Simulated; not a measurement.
# Th2Se6Mn2, r2SCAN: a self-consistent calculation at fixed positions

Program: an electronic-structure code (development build), plane waves with its own PAW datasets. The cell is strained, with displaced atoms. It was generated, and needn't be a real material.

## Input

Lengths are in Å, energies in eV and positions fractional. Keys for the starting density, mixing and convergence are left out.

```yaml
crystal:
  lattice:
    - [3.995864, -0.052035, -0.0011]
    - [2.080528, -6.616673, 0.154002]
    - [0.002534, 0.224388, -9.386699]
  atoms:
    - { symbol: Th, position: [0.738592, 0.504839, 0.769932] }
    - { symbol: Th, position: [0.282444, 0.48151, 0.225071] }
    - { symbol: Se, position: [0.059875, 0.822291, 0.766658] }
    - { symbol: Se, position: [0.928647, 0.176945, 0.249778] }
    - { symbol: Mn, position: [0.996215, 0.990453, 0.997426] }
    - { symbol: Mn, position: [0.99988, 0.996969, 0.502188] }
    - { symbol: Se, position: [0.345338, 0.285588, 0.938236] }
    - { symbol: Se, position: [0.733389, 0.677304, 0.444392] }
    - { symbol: Se, position: [0.609852, 0.721989, 0.06189] }
    - { symbol: Se, position: [0.331107, 0.301856, 0.554795] }
kpoints:
  mp_grid: { grid: [5, 3, 2], shift: [0.5, 0.5, 0.5] }
magnetization:
  spin_polarized: false
scf:
  occupations: { method: fermi_dirac }
  lower_state_search: "off"
hamiltonian:
  pseudopotentials: { kind: paw }
  xc: r2scan
basis:
  ecutwfc: 500
```

## Result

- Free energy: -67173.8830 eV per cell, -6717.3883 eV per atom (its zero depends on the PAW datasets)
- Energy extrapolated to zero smearing: -67173.6772 eV per cell
- Valence electrons: 150
- k-points at the start of the run: 15
- Spin: not polarised

Electrons near each atom are the smooth valence density's integral over a sphere (radii in Å: Th 1.40, Se 1.40, Mn 1.40). The spheres may overlap, only waves up to 11 Å⁻¹ are summed, and the values aren't ionic charges.

| Atom | Electrons |
|---|---|
| Th 1 | 8.46 |
| Th 2 | 8.47 |
| Se 3 | 15.21 |
| Se 4 | 15.19 |
| Mn 5 | 14.10 |
| Mn 6 | 13.82 |
| Se 7 | 15.17 |
| Se 8 | 15.03 |
| Se 9 | 15.14 |
| Se 10 | 15.02 |

Long-wave Fourier components of the smooth valence density, as its integral over the cell times exp(-iG·r), in electrons:

| h k l | d, Å | Re | Im |
|---|---|---|---|
| 0 0 1 | 9.379 | 4.05 | 0.30 |
| 0 1 0 | 6.583 | 5.24 | -0.25 |
| 0 1 -1 | 5.513 | 10.5 | 1.97 |
| 0 1 1 | 5.272 | -3.77 | 3.09 |
| 0 0 2 | 4.689 | 24.8 | 2.51 |
| 0 1 -2 | 3.908 | 13.0 | 1.07 |
| 1 1 0 | 3.850 | 9.51 | 2.87 |
| 1 0 0 | 3.796 | 20.5 | 0.37 |
| 0 1 2 | 3.737 | 11.8 | 1.19 |
| 1 1 -1 | 3.578 | 23.3 | -1.58 |
| 1 1 1 | 3.546 | -12.9 | -2.86 |
| 1 0 1 | 3.537 | 7.00 | -3.16 |
| 1 0 -1 | 3.500 | -21.3 | -4.51 |
| 0 2 0 | 3.292 | -21.0 | 1.33 |

This state isn't known to be the ground state.
